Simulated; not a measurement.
# Bi6I2O2, r2SCAN: a self-consistent calculation at fixed positions

Program: an electronic-structure code (development build), plane waves with its own PAW datasets. The cell is a known structure type with other elements put in, then strained and with its atoms displaced. It was generated, and needn't be a real material.

## Input

Lengths are in Å, energies in eV and positions fractional. Keys for the starting density, mixing and convergence are left out.

```yaml
crystal:
  lattice:
    - [3.590177, 6.229026, -0.07507]
    - [-3.622554, 6.247719, -0.082331]
    - [0.006461, -0.080871, 6.665645]
  atoms:
    - { symbol: Bi, position: [0.162324, 0.1768, 0.222339] }
    - { symbol: Bi, position: [0.850792, 0.30037, 0.76068] }
    - { symbol: Bi, position: [0.661805, 0.222522, 0.236738] }
    - { symbol: Bi, position: [0.842076, 0.822104, 0.748516] }
    - { symbol: Bi, position: [0.123776, 0.70554, 0.242999] }
    - { symbol: Bi, position: [0.27432, 0.891348, 0.74497] }
    - { symbol: I, position: [0.667501, 0.687219, 0.25518] }
    - { symbol: I, position: [0.319353, 0.31966, 0.738585] }
    - { symbol: O, position: [0.000826, 0.975266, 0.988825] }
    - { symbol: O, position: [0.999841, 0.00418, 0.479323] }
kpoints:
  mp_grid: { grid: [3, 3, 3], shift: [0.0, 0.0, 0.5] }
magnetization:
  spin_polarized: false
scf:
  occupations: { method: fermi_dirac }
  lower_state_search: "off"
hamiltonian:
  pseudopotentials: { kind: paw }
  xc: r2scan
basis:
  ecutwfc: 500
```

## Result

- Free energy: -90652.1756 eV per cell, -9065.2176 eV per atom (its zero depends on the PAW datasets)
- Energy extrapolated to zero smearing: -90652.0533 eV per cell
- Valence electrons: 136
- k-points at the start of the run: 14
- Spin: not polarised

Electrons near each atom are the smooth valence density's integral over a sphere (radii in Å: Bi 1.40, I 1.40, O 0.95). The spheres may overlap, only waves up to 11 Å⁻¹ are summed, and the values aren't ionic charges.

| Atom | Electrons |
|---|---|
| Bi 1 | 12.64 |
| Bi 2 | 12.68 |
| Bi 3 | 12.62 |
| Bi 4 | 12.64 |
| Bi 5 | 12.63 |
| Bi 6 | 12.67 |
| I 7 | 15.01 |
| I 8 | 15.02 |
| O 9 | 5.56 |
| O 10 | 5.51 |

Long-wave Fourier components of the smooth valence density, as its integral over the cell times exp(-iG·r), in electrons:

| h k l | d, Å | Re | Im |
|---|---|---|---|
| 0 0 1 | 6.664 | 2.67 | -0.17 |
| 0 1 0 | 6.258 | 14.8 | -3.42 |
| 1 1 0 | 6.237 | 8.50 | -1.21 |
| 1 0 0 | 6.230 | 18.9 | -1.15 |
| 1 1 -1 | 4.611 | 5.17 | 1.58 |
| 0 1 -1 | 4.594 | -7.05 | -7.17 |
| 1 0 -1 | 4.576 | -6.86 | -3.67 |
| 0 1 1 | 4.530 | 8.73 | 3.61 |
| 1 0 1 | 4.527 | 10.7 | 3.94 |
| 1 1 1 | 4.498 | -3.12 | -2.55 |
| 1 2 0 | 3.610 | 11.5 | -8.55 |
| 1 -1 0 | 3.606 | 18.9 | -10.9 |
| 2 1 0 | 3.594 | 14.5 | 4.18 |
| 0 0 2 | 3.332 | -64.4 | -3.73 |

This state isn't known to be the ground state.
